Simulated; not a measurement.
# CeAgCo2, PBE: a self-consistent calculation at fixed positions

Program: an electronic-structure code (development build), plane waves with its own PAW datasets. The cell is a known structure type with other elements put in, then strained and with its atoms displaced. It was generated, and needn't be a real material.

## Input

Lengths are in Å, energies in eV and positions fractional. Keys for the starting density, mixing and convergence are left out.

```yaml
crystal:
  lattice:
    - [-0.036601, 3.659121, 3.601376]
    - [3.514778, -0.009894, 3.574669]
    - [3.450795, 3.568431, 0.054089]
  atoms:
    - { symbol: Ce, position: [0.435446, 0.587024, 0.556031] }
    - { symbol: Ag, position: [0.062171, 0.91826, 0.029555] }
    - { symbol: Co, position: [0.200549, 0.218738, 0.299846] }
    - { symbol: Co, position: [0.726329, 0.772215, 0.835362] }
kpoints:
  mp_grid: { grid: [4, 4, 5], shift: [0.5, 0.5, 0.0] }
magnetization:
  spin_polarized: false
scf:
  occupations: { method: fermi_dirac }
  lower_state_search: "off"
hamiltonian:
  pseudopotentials: { kind: paw }
  xc: pbe
basis:
  ecutwfc: 420
```

## Result

- Free energy: -24415.7876 eV per cell, -6103.9469 eV per atom (its zero depends on the PAW datasets)
- Energy extrapolated to zero smearing: -24415.6645 eV per cell
- Valence electrons: 65
- k-points at the start of the run: 40
- Spin: not polarised

Electrons near each atom are the smooth valence density's integral over a sphere (radii in Å: Ce 1.40, Ag 1.40, Co 1.39). The spheres may overlap, only waves up to 11 Å⁻¹ are summed, and the values aren't ionic charges.

| Atom | Electrons |
|---|---|
| Ce 1 | 9.35 |
| Ag 2 | 17.99 |
| Co 3 | 16.22 |
| Co 4 | 16.18 |

Long-wave Fourier components of the smooth valence density, as its integral over the cell times exp(-iG·r), in electrons:

| h k l | d, Å | Re | Im |
|---|---|---|---|
| 1 0 0 | 4.168 | 9.89 | -8.04 |
| 0 1 0 | 4.128 | 12.1 | 11.2 |
| 1 1 1 | 4.112 | -1.02 | 4.03 |
| 0 0 1 | 4.030 | 11.3 | -1.75 |
| 1 0 1 | 3.617 | -8.52 | -2.14 |
| 1 1 0 | 3.560 | -5.74 | -5.88 |
| 0 1 1 | 3.500 | -7.24 | 10.0 |
| 2 1 1 | 2.567 | 34.1 | -3.82 |
| 1 -1 0 | 2.552 | 31.0 | -1.45 |
| 0 1 -1 | 2.509 | 31.7 | 16.3 |
| 1 2 1 | 2.506 | 30.7 | -0.69 |
| 1 0 -1 | 2.486 | 30.6 | 13.6 |
| 1 1 2 | 2.480 | 29.1 | -16.1 |
| 2 0 1 | 2.201 | -2.23 | -8.94 |

This state isn't known to be the ground state.
